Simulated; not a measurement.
# Bi4Ag8, LDA with spin-orbit coupling: a self-consistent calculation at fixed positions

Program: an electronic-structure code (development build), plane waves with its own PAW datasets. The cell is a known structure type with other elements put in, at an estimated volume. It was generated, and needn't be a real material.

## Input

Lengths are in Å, energies in eV and positions fractional. Keys for the starting density, mixing and convergence are left out.

```yaml
crystal:
  lattice:
    - [0.0, 5.920098, 0.0]
    - [7.152469, -2.960049, 0.0]
    - [1.97258, 0.0, -6.129893]
  atoms:
    - { symbol: Bi, position: [0.5, 0.5, 0.0] }
    - { symbol: Bi, position: [0.0, 0.5, 0.5] }
    - { symbol: Bi, position: [0.268, 0.0, 0.75] }
    - { symbol: Bi, position: [0.732, 0.0, 0.25] }
    - { symbol: Ag, position: [0.2417, 0.3574, 0.348] }
    - { symbol: Ag, position: [0.8843, 0.6426, 0.152] }
    - { symbol: Ag, position: [0.7583, 0.6426, 0.652] }
    - { symbol: Ag, position: [0.1157, 0.3574, 0.848] }
    - { symbol: Ag, position: [0.5093, 0.1866, 0.027] }
    - { symbol: Ag, position: [0.3227, 0.8134, 0.473] }
    - { symbol: Ag, position: [0.4907, 0.8134, 0.973] }
    - { symbol: Ag, position: [0.6773, 0.1866, 0.527] }
kpoints:
  mp_grid: { grid: [4, 3, 3], shift: [0.5, 0.0, 0.5] }
magnetization:
  noncollinear: true
  spin_orbit: true
scf:
  occupations: { method: fermi_dirac }
hamiltonian:
  pseudopotentials: { kind: paw_fr }
  xc: lda
basis:
  ecutwfc: 420
```

## Result

- Free energy: -108173.9961 eV per cell, -9014.4997 eV per atom (its zero depends on the PAW datasets)
- Energy extrapolated to zero smearing: -108173.9250 eV per cell
- Valence electrons: 212
- k-points at the start of the run: 18
- Spin: spinor wavefunctions, with every site's spin moment under 0.01 μB

Electrons near each atom are the smooth valence density's integral over a sphere (radii in Å: Bi 1.40, Ag 1.40). The spheres may overlap, only waves up to 11 Å⁻¹ are summed, and the values aren't ionic charges.

| Atom | Electrons |
|---|---|
| Bi 1 | 13.73 |
| Bi 2 | 13.72 |
| Bi 3 | 13.19 |
| Bi 4 | 13.19 |
| Ag 5 | 18.30 |
| Ag 6 | 18.30 |
| Ag 7 | 18.30 |
| Ag 8 | 18.30 |
| Ag 9 | 18.42 |
| Ag 10 | 18.42 |
| Ag 11 | 18.42 |
| Ag 12 | 18.42 |

Long-wave Fourier components of the smooth valence density, as its integral over the cell times exp(-iG·r), in electrons:

| h k l | d, Å | Re | Im |
|---|---|---|---|
| 0 1 0 | 6.809 | -16.5 | 0.00 |
| 1 0 0 | 5.429 | -23.9 | 0.00 |
| 1 -1 0 | 5.429 | -23.9 | 0.00 |
| 1 0 1 | 4.336 | -17.4 | 0.00 |
| 1 -1 -1 | 4.336 | 17.4 | 0.00 |
| 1 0 -1 | 3.838 | -31.6 | 0.00 |
| 1 -1 1 | 3.838 | 31.6 | 0.00 |
| 1 1 0 | 3.602 | -43.7 | 0.00 |
| 1 -2 0 | 3.602 | -43.7 | 0.00 |
| 1 1 1 | 3.499 | 24.6 | 0.00 |
| 1 -2 -1 | 3.499 | -24.6 | 0.00 |
| 0 2 0 | 3.404 | -14.3 | 0.00 |
| 0 1 2 | 3.184 | 19.0 | 0.00 |
| 0 0 2 | 3.065 | 31.0 | 0.00 |

This state isn't known to be the ground state.
